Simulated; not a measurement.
# NaBr6CeCs, PBE: a self-consistent calculation at fixed positions

Program: an electronic-structure code (development build), plane waves with its own PAW datasets. The cell is a crystal's, with a point defect. It was generated, and needn't be a real material.

## Input

Lengths are in Å, energies in eV and positions fractional. Keys for the starting density, mixing and convergence are left out.

```yaml
crystal:
  lattice:
    - [0.022269, 5.73574, 5.689802]
    - [5.699046, 0.037985, 5.674087]
    - [5.705998, 5.726977, 0.031033]
  atoms:
    - { symbol: Na, position: [0.537677, 0.475818, 0.485199] }
    - { symbol: Br, position: [0.784626, 0.220162, 0.258652] }
    - { symbol: Br, position: [0.196182, 0.769806, 0.258197] }
    - { symbol: Br, position: [0.233812, 0.721996, 0.727906] }
    - { symbol: Br, position: [0.76616, 0.224524, 0.76607] }
    - { symbol: Br, position: [0.247767, 0.267255, 0.741214] }
    - { symbol: Br, position: [0.758385, 0.781265, 0.263247] }
    - { symbol: Ce, position: [0.996011, 0.971409, 0.968454] }
    - { symbol: Cs, position: [0.692858, 0.763498, 0.778088] }
kpoints:
  mp_grid: { grid: [3, 3, 3], shift: [0.0, 0.5, 0.0] }
magnetization:
  spin_polarized: false
scf:
  occupations: { method: fermi_dirac }
  lower_state_search: "off"
hamiltonian:
  pseudopotentials: { kind: paw }
  xc: pbe
basis:
  ecutwfc: 420
```

## Result

- Free energy: -30445.4009 eV per cell, -3382.8223 eV per atom (its zero depends on the PAW datasets)
- Energy extrapolated to zero smearing: -30445.3714 eV per cell
- Valence electrons: 72
- k-points at the start of the run: 14
- Spin: not polarised

Electrons near each atom are the smooth valence density's integral over a sphere (radii in Å: Na 1.40, Br 1.40, Ce 1.40, Cs 1.40). The spheres may overlap, only waves up to 11 Å⁻¹ are summed, and the values aren't ionic charges.

| Atom | Electrons |
|---|---|
| Na 1 | 8.26 |
| Br 2 | 6.06 |
| Br 3 | 6.06 |
| Br 4 | 6.09 |
| Br 5 | 6.20 |
| Br 6 | 6.04 |
| Br 7 | 6.18 |
| Ce 8 | 9.43 |
| Cs 9 | 6.67 |

Long-wave Fourier components of the smooth valence density, as its integral over the cell times exp(-iG·r), in electrons:

| h k l | d, Å | Re | Im |
|---|---|---|---|
| 1 1 1 | 6.605 | 1.17 | -4.13 |
| 1 0 0 | 6.571 | 3.92 | 8.46 |
| 0 0 1 | 6.557 | 0.62 | 7.56 |
| 0 1 0 | 6.547 | 4.01 | 6.95 |
| 1 0 1 | 5.712 | 21.2 | -1.34 |
| 0 1 1 | 5.691 | 20.6 | 1.85 |
| 1 1 0 | 5.666 | 21.2 | 4.20 |
| 1 1 2 | 4.042 | 9.12 | 0.95 |
| 2 1 1 | 4.039 | 8.89 | 4.40 |
| 1 -1 0 | 4.021 | 9.77 | 0.56 |
| 1 2 1 | 4.021 | 10.0 | 5.61 |
| 1 0 -1 | 4.010 | 8.51 | 1.45 |
| 0 1 -1 | 4.006 | 10.1 | 2.36 |
| 2 1 2 | 3.454 | -7.73 | 6.85 |

This state isn't known to be the ground state.
